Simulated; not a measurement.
# TmPb3, PBE +U: a self-consistent calculation at fixed positions

Program: an electronic-structure code (development build), plane waves with its own PAW datasets. The cell is strained, with displaced atoms. It was generated, and needn't be a real material.

## Input

Lengths are in Å, energies in eV and positions fractional. Keys for the starting density, mixing and convergence are left out.

```yaml
crystal:
  lattice:
    - [4.839544, -0.085589, 0.141758]
    - [-0.085589, 4.645515, 0.110417]
    - [0.141758, 0.110417, 5.004571]
  atoms:
    - { symbol: Tm, position: [0.031634, 0.983756, 0.039053], spin: 2.0 }
    - { symbol: Pb, position: [0.975251, 0.460791, 0.512161], spin: 0.0 }
    - { symbol: Pb, position: [0.486938, 0.002706, 0.465205], spin: 0.0 }
    - { symbol: Pb, position: [0.561734, 0.494068, 0.009326], spin: 0.0 }
kpoints:
  mp_grid: { grid: [4, 4, 4], shift: [0.5, 0.5, 0.0] }
magnetization:
  spin_polarized: true
scf:
  occupations: { method: gaussian, width: 0.0128 }
hamiltonian:
  pseudopotentials: { kind: paw }
  xc: pbe
  hubbard:
    projectors: all-electron-ortho-atomic
    sites: [{ species: Tm, l: f, u_eff: 3.28 }]
basis:
  ecutwfc: 420
```

## Result

- Free energy: -48631.2605 eV per cell, -12157.8151 eV per atom (its zero depends on the PAW datasets)
- Energy extrapolated to zero smearing: -48631.2604 eV per cell
- Valence electrons: 65
- k-points at the start of the run: 32
- Spin: collinear
- Total spin moment of the cell: about 1.1 μB

Electrons near each atom are the smooth valence density's integral over a sphere (radii in Å: Tm 1.40, Pb 1.40). The spheres may overlap, only waves up to 11 Å⁻¹ are summed, and the values aren't ionic charges. The spin moments are the program's own, from other spheres that don't overlap.

| Atom | Electrons | Spin moment, μB |
|---|---|---|
| Tm 1 | 20.91 | 1.07 |
| Pb 2 | 12.08 | 0.02 |
| Pb 3 | 12.08 | 0.00 |
| Pb 4 | 12.09 | 0.00 |

Eigenvalues of the Hubbard occupation matrices (spin up; spin down):

- Tm 1 4f: 0.99 0.99 0.99 0.99 1.00 1.00 1.00; 0.00 0.97 0.97 0.98 0.99 0.99 0.99

Long-wave Fourier components of the smooth valence density, as its integral over the cell times exp(-iG·r), in electrons:

| h k l | d, Å | Re | Im |
|---|---|---|---|
| 0 0 1 | 4.994 | 8.36 | -6.93 |
| 1 0 0 | 4.831 | 8.98 | 1.00 |
| 0 1 0 | 4.639 | 8.86 | -1.17 |
| 1 0 1 | 3.579 | 7.25 | -1.73 |
| 0 1 1 | 3.482 | 8.31 | -2.55 |
| 1 -1 0 | 3.412 | 7.00 | -8.55 |
| 1 0 -1 | 3.374 | 8.97 | 0.47 |
| 0 1 -1 | 3.321 | 7.20 | 9.44 |
| 1 1 0 | 3.284 | 8.45 | -8.13 |
| 1 1 1 | 2.842 | 34.3 | -3.73 |
| 1 -1 1 | 2.826 | 32.8 | -10.2 |
| 1 -1 -1 | 2.808 | 35.6 | -4.25 |
| 1 1 -1 | 2.656 | 32.9 | 2.29 |
| 0 0 2 | 2.497 | 29.7 | -5.76 |

This state isn't known to be the ground state. An open f shell has many self-consistent states, and a run often ends in a higher one.
